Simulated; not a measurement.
# Ru4Th2, PBE: a self-consistent calculation at fixed positions

Program: an electronic-structure code (development build), plane waves with its own PAW datasets. The cell matches entry 1537794 of the Crystallography Open Database, at 0.999 times its volume per atom.

## Input

Lengths are in Å, energies in eV and positions fractional. Keys for the starting density, mixing and convergence are left out.

```yaml
crystal:
  lattice:
    - [0.0, 3.824093, 3.824093]
    - [3.824093, 0.0, 3.824093]
    - [3.824093, 3.824093, 0.0]
  atoms:
    - { symbol: Ru, position: [0.625, 0.625, 0.625] }
    - { symbol: Ru, position: [0.125, 0.625, 0.625] }
    - { symbol: Ru, position: [0.625, 0.625, 0.125] }
    - { symbol: Ru, position: [0.625, 0.125, 0.625] }
    - { symbol: Th, position: [0.0, 0.0, 0.0] }
    - { symbol: Th, position: [0.25, 0.25, 0.25] }
kpoints:
  mp_grid: { grid: [4, 4, 4], shift: [0.0, 0.0, 0.0] }
magnetization:
  spin_polarized: false
scf:
  occupations: { method: fermi_dirac }
  lower_state_search: "off"
hamiltonian:
  pseudopotentials: { kind: paw }
  xc: pbe
basis:
  ecutwfc: 420
```

## Result

- Free energy: -49983.9262 eV per cell, -8330.6544 eV per atom (its zero depends on the PAW datasets)
- Energy extrapolated to zero smearing: -49983.8192 eV per cell
- Valence electrons: 88
- k-points at the start of the run: 8
- Spin: not polarised

Electrons near each atom are the smooth valence density's integral over a sphere (radii in Å: Ru 1.40, Th 1.40). The spheres may overlap, only waves up to 11 Å⁻¹ are summed, and the values aren't ionic charges.

| Atom | Electrons |
|---|---|
| Ru 1 | 15.27 |
| Ru 2 | 15.27 |
| Ru 3 | 15.27 |
| Ru 4 | 15.27 |
| Th 5 | 8.73 |
| Th 6 | 8.73 |

Long-wave Fourier components of the smooth valence density, as its integral over the cell times exp(-iG·r), in electrons:

| h k l | d, Å | Re | Im |
|---|---|---|---|
| 0 0 1 | 4.416 | -10.8 | 10.8 |
| 0 1 0 | 4.416 | -10.8 | 10.8 |
| 1 0 0 | 4.416 | -10.8 | 10.8 |
| 1 1 1 | 4.416 | -10.8 | -10.8 |
| 0 1 -1 | 2.704 | 5.89 | 0.00 |
| 1 0 -1 | 2.704 | 5.89 | 0.00 |
| 1 1 2 | 2.704 | 5.89 | 0.00 |
| 1 2 1 | 2.704 | 5.89 | 0.00 |
| 1 -1 0 | 2.704 | 5.89 | 0.00 |
| 2 1 1 | 2.704 | 5.89 | 0.00 |
| 0 1 2 | 2.306 | 12.0 | 12.0 |
| 0 2 1 | 2.306 | 12.0 | 12.0 |
| 1 0 2 | 2.306 | 12.0 | 12.0 |
| 1 1 -1 | 2.306 | 12.0 | -12.0 |

This state isn't known to be the ground state.
